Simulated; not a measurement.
# P4Mg4Lu2, a composed functional: a self-consistent calculation at fixed positions

Program: an electronic-structure code (development build), plane waves with its own PAW datasets. The cell is a known structure type with other elements put in, at an estimated volume. It was generated, and needn't be a real material.

## Input

Lengths are in Å, energies in eV and positions fractional. Keys for the starting density, mixing and convergence are left out.

```yaml
crystal:
  lattice:
    - [4.444183, 0.0, 0.0]
    - [0.0, 4.444183, 0.0]
    - [0.0, 0.0, 10.763811]
  atoms:
    - { symbol: P, position: [0.0, 0.5, 0.867] }
    - { symbol: P, position: [0.5, 0.0, 0.133] }
    - { symbol: Mg, position: [0.0, 0.0, 0.0] }
    - { symbol: Mg, position: [0.5, 0.5, 0.0] }
    - { symbol: Mg, position: [0.0, 0.5, 0.631] }
    - { symbol: Mg, position: [0.5, 0.0, 0.369] }
    - { symbol: Lu, position: [0.0, 0.5, 0.253] }
    - { symbol: Lu, position: [0.5, 0.0, 0.747] }
    - { symbol: P, position: [0.0, 0.0, 0.5] }
    - { symbol: P, position: [0.5, 0.5, 0.5] }
kpoints:
  mp_grid: { grid: [3, 3, 1], shift: [0, 0, 0] }
magnetization:
  spin_polarized: false
scf:
  occupations: { method: fermi_dirac }
hamiltonian:
  pseudopotentials: { kind: paw }
  xc: { exchange: pbe, correlation: pbe, exx: { coeff: 0.177 } }
basis:
  ecutwfc: 420
```

## Result

The hybrid ran on the mesh above. Its free energy and density were then corrected to a 4×4×2 mesh, by adding the change that a PBE run showed between the two meshes.

- Free energy: -40184.5848 eV per cell, -4018.4585 eV per atom (its zero depends on the PAW datasets)
- Valence electrons: 110
- k-points at the start of the run: 3
- Spin: not polarised

Electrons near each atom are the smooth valence density's integral over a sphere (radii in Å: P 1.39, Mg 1.40, Lu 1.40). The spheres may overlap, only waves up to 11 Å⁻¹ are summed, and the values aren't ionic charges.

| Atom | Electrons |
|---|---|
| P 1 | 4.48 |
| P 2 | 4.48 |
| Mg 3 | 9.03 |
| Mg 4 | 9.03 |
| Mg 5 | 9.12 |
| Mg 6 | 9.12 |
| Lu 7 | 22.60 |
| Lu 8 | 22.60 |
| P 9 | 4.37 |
| P 10 | 4.37 |

Long-wave Fourier components of the smooth valence density, as its integral over the cell times exp(-iG·r), in electrons:

| h k l | d, Å | Re | Im |
|---|---|---|---|
| 0 0 1 | 10.764 | 2.14 | 0.00 |
| 0 0 2 | 5.382 | -20.3 | 0.00 |
| 0 1 1 | 4.108 | 0.00 | 23.4 |
| 0 1 -1 | 4.108 | 0.00 | -23.4 |
| 1 0 1 | 4.108 | 0.00 | -23.4 |
| 1 0 -1 | 4.108 | 0.00 | 23.4 |
| 0 0 3 | 3.588 | 20.2 | 0.00 |
| 0 1 2 | 3.427 | 0.00 | 8.99 |
| 0 1 -2 | 3.427 | 0.00 | -8.99 |
| 1 0 2 | 3.427 | 0.00 | -8.99 |
| 1 0 -2 | 3.427 | 0.00 | 8.99 |
| 1 1 0 | 3.143 | -35.1 | 0.00 |
| 1 -1 0 | 3.143 | -35.1 | 0.00 |
| 1 1 1 | 3.017 | 18.4 | 0.00 |

This state isn't known to be the ground state.
